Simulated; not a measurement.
# Si2Ir2As, PBE: a self-consistent calculation at fixed positions

Program: an electronic-structure code (development build), plane waves with its own PAW datasets. The cell is a known structure type with other elements put in, at an estimated volume. It was generated, and needn't be a real material.

## Input

Lengths are in Å, energies in eV and positions fractional. Keys for the starting density, mixing and convergence are left out.

```yaml
crystal:
  lattice:
    - [0.0, 3.902876, 0.0]
    - [3.902876, 0.0, 0.0]
    - [1.951438, 1.951438, -4.831699]
  atoms:
    - { symbol: Si, position: [0.375, 0.375, 0.25] }
    - { symbol: Si, position: [0.625, 0.625, 0.75] }
    - { symbol: Ir, position: [0.75, 0.25, 0.5] }
    - { symbol: Ir, position: [0.25, 0.75, 0.5] }
    - { symbol: As, position: [0.0, 0.0, 0.0] }
kpoints:
  mp_grid: { grid: [5, 5, 4], shift: [0.0, 0.0, 0.5] }
magnetization:
  spin_polarized: false
scf:
  occupations: { method: fermi_dirac, width: 0.1045 }
  lower_state_search: "off"
hamiltonian:
  pseudopotentials: { kind: paw }
  xc: pbe
basis:
  ecutwfc: 420
```

## Result

- Free energy: -29998.6191 eV per cell, -5999.7238 eV per atom (its zero depends on the PAW datasets)
- Energy extrapolated to zero smearing: -29998.5749 eV per cell
- Valence electrons: 57
- k-points at the start of the run: 30
- Spin: not polarised

Electrons near each atom are the smooth valence density's integral over a sphere (radii in Å: Si 1.40, Ir 1.40, As 1.40). The spheres may overlap, only waves up to 11 Å⁻¹ are summed, and the values aren't ionic charges.

| Atom | Electrons |
|---|---|
| Si 1 | 4.45 |
| Si 2 | 4.45 |
| Ir 3 | 16.58 |
| Ir 4 | 16.58 |
| As 5 | 13.74 |

Long-wave Fourier components of the smooth valence density, as its integral over the cell times exp(-iG·r), in electrons:

| h k l | d, Å | Re | Im |
|---|---|---|---|
| 0 0 1 | 4.832 | -14.8 | 0.00 |
| 0 1 0 | 3.619 | 8.73 | 0.00 |
| 0 1 1 | 3.619 | 8.72 | 0.00 |
| 1 0 0 | 3.619 | 8.73 | 0.00 |
| 1 0 1 | 3.619 | 8.72 | 0.00 |
| 1 1 1 | 2.760 | -7.26 | 0.00 |
| 1 -1 0 | 2.760 | -7.24 | 0.00 |
| 0 1 2 | 2.484 | 9.52 | 0.00 |
| 0 1 -1 | 2.484 | 9.52 | 0.00 |
| 1 0 2 | 2.484 | 9.52 | 0.00 |
| 1 0 -1 | 2.484 | 9.52 | 0.00 |
| 0 0 2 | 2.416 | 23.1 | 0.00 |
| 1 1 0 | 2.396 | 23.6 | 0.00 |
| 1 1 2 | 2.396 | 23.6 | 0.00 |

This state isn't known to be the ground state.
